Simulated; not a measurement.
# Mn2O12Mo2Ba4, PBE +U: a self-consistent calculation at fixed positions

Program: an electronic-structure code (development build), plane waves with its own PAW datasets. The cell matches entry 1533568 of the Crystallography Open Database, at 0.976 times its volume per atom.

## Input

Lengths are in Å, energies in eV and positions fractional. Keys for the starting density, mixing and convergence are left out.

```yaml
crystal:
  lattice:
    - [4.05103871, 8.10207743, 4.05103871]
    - [4.05103871, 0.0, 4.05103871]
    - [-4.05103871, 0.0, 4.05103871]
  atoms:
    - { symbol: Mn, position: [0.0, 0.0, 0.0], spin: 4.5 }
    - { symbol: Mn, position: [0.5, 0.0, 0.5], spin: -4.5 }
    - { symbol: O, position: [0.0, 0.2643, 0.7357] }
    - { symbol: O, position: [0.5, 0.2643, 0.2357] }
    - { symbol: O, position: [0.2643, 0.7357, 0.0] }
    - { symbol: O, position: [0.7643, 0.7357, 0.5] }
    - { symbol: O, position: [0.0, 0.7357, 0.2643] }
    - { symbol: O, position: [0.5, 0.7357, 0.7643] }
    - { symbol: O, position: [0.2357, 0.2643, 0.5] }
    - { symbol: O, position: [0.7357, 0.2643, 0.0] }
    - { symbol: O, position: [0.0, 0.2643, 0.2643] }
    - { symbol: O, position: [0.5, 0.2643, 0.7643] }
    - { symbol: O, position: [0.0, 0.7357, 0.7357] }
    - { symbol: O, position: [0.5, 0.7357, 0.2357] }
    - { symbol: Mo, position: [0.0, 0.5, 0.5], spin: 2.0 }
    - { symbol: Mo, position: [0.5, 0.5, 0.0], spin: -2.0 }
    - { symbol: Ba, position: [0.25, 0.25, 0.0] }
    - { symbol: Ba, position: [0.75, 0.25, 0.5] }
    - { symbol: Ba, position: [0.25, 0.75, 0.5] }
    - { symbol: Ba, position: [0.75, 0.75, 0.0] }
kpoints:
  mp_grid: { grid: [3, 4, 3], shift: [0.5, 0.0, 0.0] }
magnetization:
  spin_polarized: true
scf:
  occupations: { method: fermi_dirac, width: 0.051 }
hamiltonian:
  pseudopotentials: { kind: paw }
  xc: pbe
  hubbard:
    projectors: all-electron-ortho-atomic
    sites:
      - { species: Mn, l: d, u_eff: 3.07 }
      - { species: Mo, l: d, u_eff: 3.14 }
basis:
  ecutwfc: 420
```

## Result

- Free energy: -48325.3318 eV per cell, -2416.2666 eV per atom (its zero depends on the PAW datasets)
- Energy extrapolated to zero smearing: -48325.3318 eV per cell
- Valence electrons: 170
- k-points at the start of the run: 14
- Spin: collinear
- Total spin moment of the cell: about 0.0 μB

Electrons near each atom are the smooth valence density's integral over a sphere (radii in Å: Mn 1.40, O 0.95, Mo 1.40, Ba 1.40). The spheres may overlap, only waves up to 11 Å⁻¹ are summed, and the values aren't ionic charges. The spin moments are the program's own, from other spheres that don't overlap.

| Atom | Electrons | Spin moment, μB |
|---|---|---|
| Mn 1 | 14.31 | 4.13 |
| Mn 2 | 14.31 | -4.13 |
| O 3 | 5.74 | 0.02 |
| O 4 | 5.74 | -0.02 |
| O 5 | 5.74 | 0.01 |
| O 6 | 5.74 | -0.01 |
| O 7 | 5.74 | 0.02 |
| O 8 | 5.74 | -0.02 |
| O 9 | 5.74 | -0.01 |
| O 10 | 5.74 | 0.01 |
| O 11 | 5.74 | 0.02 |
| O 12 | 5.74 | -0.02 |
| O 13 | 5.74 | 0.02 |
| O 14 | 5.74 | -0.02 |
| Mo 15 | 13.88 | 0.03 |
| Mo 16 | 13.88 | -0.03 |
| Ba 17 | 7.42 | 0.00 |
| Ba 18 | 7.42 | 0.00 |
| Ba 19 | 7.42 | 0.00 |
| Ba 20 | 7.42 | 0.00 |

Long-wave Fourier components of the smooth valence density, as its integral over the cell times exp(-iG·r), in electrons:

| h k l | d, Å | Re | Im |
|---|---|---|---|
| 0 1 0 | 4.678 | -1.59 | 0.00 |
| 1 0 1 | 4.678 | -1.59 | 0.00 |
| 1 0 -1 | 4.678 | -1.59 | 0.00 |
| 2 1 0 | 4.678 | -1.59 | 0.00 |
| 2 0 0 | 4.051 | 42.7 | 0.00 |
| 1 1 1 | 4.051 | 42.7 | 0.00 |
| 1 1 -1 | 4.051 | 42.7 | 0.00 |
| 1 -1 1 | 2.865 | 29.9 | 0.00 |
| 1 -1 -1 | 2.865 | 29.9 | 0.00 |
| 3 1 1 | 2.865 | 29.9 | 0.00 |
| 3 1 -1 | 2.865 | 29.9 | 0.00 |
| 0 0 2 | 2.865 | 29.9 | 0.00 |
| 2 2 0 | 2.865 | 29.9 | 0.00 |
| 2 -1 0 | 2.443 | 7.69 | 0.00 |

This state isn't known to be the ground state.
